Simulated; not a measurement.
# Cu2As2O7, a composed functional: a self-consistent calculation at fixed positions

Program: an electronic-structure code (development build), plane waves with its own PAW datasets. The cell is strained, with displaced atoms. It was generated, and needn't be a real material.

## Input

Lengths are in Å, energies in eV and positions fractional. Keys for the starting density, mixing and convergence are left out.

```yaml
crystal:
  lattice:
    - [3.492679, 4.169134, -0.160519]
    - [3.750476, -4.390214, 0.067084]
    - [1.775229, 0.073227, -4.68996]
  atoms:
    - { symbol: Cu, position: [0.312758, 0.687435, 0.51161] }
    - { symbol: Cu, position: [0.682135, 0.319509, 0.492017] }
    - { symbol: As, position: [0.202156, 0.198495, 0.099453] }
    - { symbol: As, position: [0.795229, 0.808486, 0.907023] }
    - { symbol: O, position: [0.999813, 0.00718, 0.003721] }
    - { symbol: O, position: [0.396349, 0.389574, 0.763664] }
    - { symbol: O, position: [0.600515, 0.596523, 0.232971] }
    - { symbol: O, position: [0.38553, 0.066487, 0.312487] }
    - { symbol: O, position: [0.942086, 0.607845, 0.695627] }
    - { symbol: O, position: [0.597559, 0.944769, 0.699851] }
    - { symbol: O, position: [0.053711, 0.37297, 0.321369] }
kpoints:
  mp_grid: { grid: [4, 4, 4], shift: [0.5, 0.0, 0.5] }
magnetization:
  spin_polarized: false
scf:
  occupations: { method: fermi_dirac }
  lower_state_search: "off"
hamiltonian:
  pseudopotentials: { kind: paw }
  xc:
    exchange: { pbe: { weight: 1.0, kappa: 0.833, mu: 0.1532 } }
    correlation: pbe
basis:
  ecutwfc: 420
```

## Result

- Free energy: -26765.4167 eV per cell, -2433.2197 eV per atom (its zero depends on the PAW datasets)
- Energy extrapolated to zero smearing: -26765.3256 eV per cell
- Valence electrons: 110
- k-points at the start of the run: 32
- Spin: not polarised

Electrons near each atom are the smooth valence density's integral over a sphere (radii in Å: Cu 1.40, As 1.40, O 0.95). The spheres may overlap, only waves up to 11 Å⁻¹ are summed, and the values aren't ionic charges.

| Atom | Electrons |
|---|---|
| Cu 1 | 18.58 |
| Cu 2 | 18.74 |
| As 3 | 16.04 |
| As 4 | 15.55 |
| O 5 | 5.95 |
| O 6 | 5.71 |
| O 7 | 5.70 |
| O 8 | 5.59 |
| O 9 | 5.58 |
| O 10 | 5.55 |
| O 11 | 5.64 |

Long-wave Fourier components of the smooth valence density, as its integral over the cell times exp(-iG·r), in electrons:

| h k l | d, Å | Re | Im |
|---|---|---|---|
| 0 1 0 | 5.490 | -6.50 | -1.38 |
| 1 0 0 | 5.099 | -8.01 | -0.57 |
| 0 0 1 | 4.662 | -14.8 | 0.22 |
| 1 -1 0 | 4.269 | 6.78 | -0.48 |
| 1 0 1 | 4.143 | 7.83 | 0.40 |
| 0 1 1 | 4.136 | 5.35 | 0.29 |
| 1 1 1 | 3.381 | -54.4 | 0.35 |
| 1 1 0 | 3.363 | 2.85 | -0.83 |
| 1 -1 1 | 3.238 | 43.7 | -0.47 |
| 0 1 -1 | 3.164 | 36.7 | 0.47 |
| 1 -1 -1 | 3.066 | 46.0 | 3.20 |
| 1 0 -1 | 3.006 | 30.6 | 1.52 |
| 0 2 0 | 2.745 | -19.9 | 0.89 |
| 0 2 1 | 2.699 | -1.88 | 0.15 |

This state isn't known to be the ground state.
